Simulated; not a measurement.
# P2Zn2K2, PBE: a self-consistent calculation at fixed positions

Program: an electronic-structure code (development build), plane waves with its own PAW datasets. The cell matches entry 7221374 of the Crystallography Open Database, at 1.010 times its volume per atom.

## Input

Lengths are in Å, energies in eV and positions fractional. Keys for the starting density, mixing and convergence are left out.

```yaml
crystal:
  lattice:
    - [2.05197, 3.554112, 0.0]
    - [-2.05197, 3.554112, 0.0]
    - [0.0, 0.0, 10.174559]
  atoms:
    - { symbol: P, position: [0.3333, 0.3334, 0.25] }
    - { symbol: P, position: [0.6666, 0.6667, 0.75] }
    - { symbol: Zn, position: [0.3333, 0.3334, 0.75] }
    - { symbol: Zn, position: [0.6666, 0.6667, 0.25] }
    - { symbol: K, position: [0.0, 0.0, 0.0] }
    - { symbol: K, position: [0.0, 0.0, 0.5] }
kpoints:
  mp_grid: { grid: [5, 5, 2], shift: [0.0, 0.0, 0.5] }
magnetization:
  spin_polarized: false
scf:
  occupations: { method: fermi_dirac }
  lower_state_search: "off"
hamiltonian:
  pseudopotentials: { kind: paw }
  xc: pbe
basis:
  ecutwfc: 420
```

## Result

- Free energy: -11227.8127 eV per cell, -1871.3021 eV per atom (its zero depends on the PAW datasets)
- Energy extrapolated to zero smearing: -11227.8124 eV per cell
- Valence electrons: 52
- k-points at the start of the run: 9
- Spin: not polarised

Electrons near each atom are the smooth valence density's integral over a sphere (radii in Å: P 1.39, Zn 1.40, K 1.40). The spheres may overlap, only waves up to 11 Å⁻¹ are summed, and the values aren't ionic charges.

| Atom | Electrons |
|---|---|
| P 1 | 4.52 |
| P 2 | 4.52 |
| Zn 3 | 11.38 |
| Zn 4 | 11.38 |
| K 5 | 7.86 |
| K 6 | 7.86 |

Long-wave Fourier components of the smooth valence density, as its integral over the cell times exp(-iG·r), in electrons:

| h k l | d, Å | Re | Im |
|---|---|---|---|
| 0 0 2 | 5.087 | -14.1 | 0.00 |
| 0 1 0 | 3.554 | -0.09 | 0.00 |
| 1 0 0 | 3.554 | -0.09 | 0.00 |
| 1 1 0 | 3.554 | -0.08 | 0.00 |
| 0 1 1 | 3.355 | 11.4 | 0.00 |
| 0 1 -1 | 3.355 | -11.4 | 0.00 |
| 1 0 1 | 3.355 | 11.4 | 0.00 |
| 1 0 -1 | 3.355 | -11.4 | 0.00 |
| 1 1 1 | 3.355 | -11.4 | 0.00 |
| 1 1 -1 | 3.355 | 11.4 | 0.00 |
| 0 1 2 | 2.913 | 19.8 | 0.00 |
| 0 1 -2 | 2.913 | 19.8 | 0.00 |
| 1 0 2 | 2.913 | 19.8 | 0.00 |
| 1 0 -2 | 2.913 | 19.8 | 0.00 |

This state isn't known to be the ground state.
